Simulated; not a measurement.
# CrCaF6, PBE +U: a self-consistent calculation at fixed positions

Program: an electronic-structure code (development build), plane waves with its own PAW datasets. The cell is strained, with displaced atoms. It was generated, and needn't be a real material.

## Input

Lengths are in Å, energies in eV and positions fractional. Keys for the starting density, mixing and convergence are left out.

```yaml
crystal:
  lattice:
    - [2.77782, 4.793001, 0.006155]
    - [-2.764555, 4.785342, 0.020259]
    - [-0.016892, -3.179298, 4.845981]
  atoms:
    - { symbol: Cr, position: [0.980047, 0.012957, 0.991462] }
    - { symbol: Ca, position: [0.520915, 0.488135, 0.509875] }
    - { symbol: F, position: [0.223833, 0.637324, 0.759482] }
    - { symbol: F, position: [0.943724, 0.231351, 0.783336] }
    - { symbol: F, position: [0.624552, 0.916799, 0.748885] }
    - { symbol: F, position: [0.767683, 0.371654, 0.211071] }
    - { symbol: F, position: [0.07631, 0.798698, 0.233334] }
    - { symbol: F, position: [0.38592, 0.050677, 0.220686] }
kpoints:
  mp_grid: { grid: [4, 4, 4], shift: [0.5, 0.0, 0.0] }
magnetization:
  spin_polarized: true
scf:
  occupations: { method: fermi_dirac, width: 0.0399 }
hamiltonian:
  pseudopotentials: { kind: paw }
  xc: pbe
  hubbard:
    projectors: all-electron-ortho-atomic
    sites: [{ species: Cr, l: d, u_eff: 4.54 }]
basis:
  ecutwfc: 420
```

## Result

- Free energy: -10047.8353 eV per cell, -1255.9794 eV per atom (its zero depends on the PAW datasets)
- Energy extrapolated to zero smearing: -10047.8353 eV per cell
- Valence electrons: 66
- k-points at the start of the run: 32
- Spin: collinear
- Total spin moment of the cell: about 2.0 μB

Electrons near each atom are the smooth valence density's integral over a sphere (radii in Å: Cr 1.40, Ca 1.40, F 0.96). The spheres may overlap, only waves up to 11 Å⁻¹ are summed, and the values aren't ionic charges. The spin moments are the program's own, from other spheres that don't overlap.

| Atom | Electrons | Spin moment, μB |
|---|---|---|
| Cr 1 | 13.48 | 1.97 |
| Ca 2 | 8.37 | 0.00 |
| F 3 | 6.65 | -0.06 |
| F 4 | 6.67 | -0.05 |
| F 5 | 6.66 | -0.06 |
| F 6 | 6.67 | -0.05 |
| F 7 | 6.64 | -0.08 |
| F 8 | 6.63 | -0.08 |

Eigenvalues of the Hubbard occupation matrices (spin up; spin down):

- Cr 1 3d: 0.36 0.38 0.40 0.97 0.97; 0.09 0.10 0.12 0.24 0.25

Long-wave Fourier components of the smooth valence density, as its integral over the cell times exp(-iG·r), in electrons:

| h k l | d, Å | Re | Im |
|---|---|---|---|
| 0 0 1 | 4.855 | 8.95 | 1.26 |
| 0 1 0 | 4.561 | 9.45 | -0.23 |
| 1 0 0 | 4.559 | 7.79 | 1.88 |
| 1 1 -1 | 4.542 | 8.71 | -0.34 |
| 1 0 -1 | 4.012 | 19.5 | 0.00 |
| 1 1 0 | 4.012 | 20.6 | -1.88 |
| 0 1 -1 | 3.989 | 19.2 | -0.86 |
| 0 1 1 | 2.909 | 12.6 | -3.05 |
| 1 0 1 | 2.899 | 14.0 | 1.63 |
| 1 1 -2 | 2.891 | 12.1 | -0.24 |
| 1 -1 0 | 2.771 | -1.25 | 0.69 |
| 2 1 -1 | 2.770 | -2.84 | 1.72 |
| 1 2 -1 | 2.763 | 1.33 | 1.51 |
| 1 1 1 | 2.495 | 1.39 | -1.68 |

This state isn't known to be the ground state.
